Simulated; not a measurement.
# Si2PrNd2, PBE: a self-consistent calculation at fixed positions

Program: an electronic-structure code (development build), plane waves with its own PAW datasets. The cell is a known structure type with other elements put in, at an estimated volume. It was generated, and needn't be a real material.

## Input

Lengths are in Å, energies in eV and positions fractional. Keys for the starting density, mixing and convergence are left out.

```yaml
crystal:
  lattice:
    - [0.0, 4.607818, 0.0]
    - [4.607818, 0.0, 0.0]
    - [2.303909, 2.303909, -5.311152]
  atoms:
    - { symbol: Si, position: [0.375, 0.375, 0.25] }
    - { symbol: Si, position: [0.625, 0.625, 0.75] }
    - { symbol: Pr, position: [0.0, 0.0, 0.0] }
    - { symbol: Nd, position: [0.75, 0.25, 0.5] }
    - { symbol: Nd, position: [0.25, 0.75, 0.5] }
kpoints:
  mp_grid: { grid: [4, 4, 4], shift: [0.0, 0.0, 0.5] }
magnetization:
  spin_polarized: false
scf:
  occupations: { method: fermi_dirac }
  lower_state_search: "off"
hamiltonian:
  pseudopotentials: { kind: paw }
  xc: pbe
basis:
  ecutwfc: 420
```

## Result

- Free energy: -22865.0624 eV per cell, -4573.0125 eV per atom (its zero depends on the PAW datasets)
- Energy extrapolated to zero smearing: -22864.4583 eV per cell
- Valence electrons: 49
- k-points at the start of the run: 11
- Spin: not polarised

Electrons near each atom are the smooth valence density's integral over a sphere (radii in Å: Si 1.40, Pr 1.40, Nd 1.40). The spheres may overlap, only waves up to 11 Å⁻¹ are summed, and the values aren't ionic charges.

| Atom | Electrons |
|---|---|
| Si 1 | 3.57 |
| Si 2 | 3.57 |
| Pr 3 | 10.42 |
| Nd 4 | 11.96 |
| Nd 5 | 11.96 |

Long-wave Fourier components of the smooth valence density, as its integral over the cell times exp(-iG·r), in electrons:

| h k l | d, Å | Re | Im |
|---|---|---|---|
| 0 0 1 | 5.311 | -11.9 | 0.00 |
| 0 1 0 | 4.227 | 5.08 | 0.00 |
| 0 1 1 | 4.227 | 5.08 | 0.00 |
| 1 0 0 | 4.227 | 5.08 | 0.00 |
| 1 0 1 | 4.227 | 5.08 | 0.00 |
| 1 1 1 | 3.258 | -5.45 | 0.00 |
| 1 -1 0 | 3.258 | -5.45 | 0.00 |
| 0 1 2 | 2.808 | 6.40 | 0.00 |
| 0 1 -1 | 2.808 | 6.40 | 0.00 |
| 1 0 2 | 2.808 | 6.40 | 0.00 |
| 1 0 -1 | 2.808 | 6.40 | 0.00 |
| 1 1 0 | 2.777 | 16.6 | 0.00 |
| 1 1 2 | 2.777 | 16.6 | 0.00 |
| 1 -1 1 | 2.777 | 16.6 | 0.00 |

This state isn't known to be the ground state.
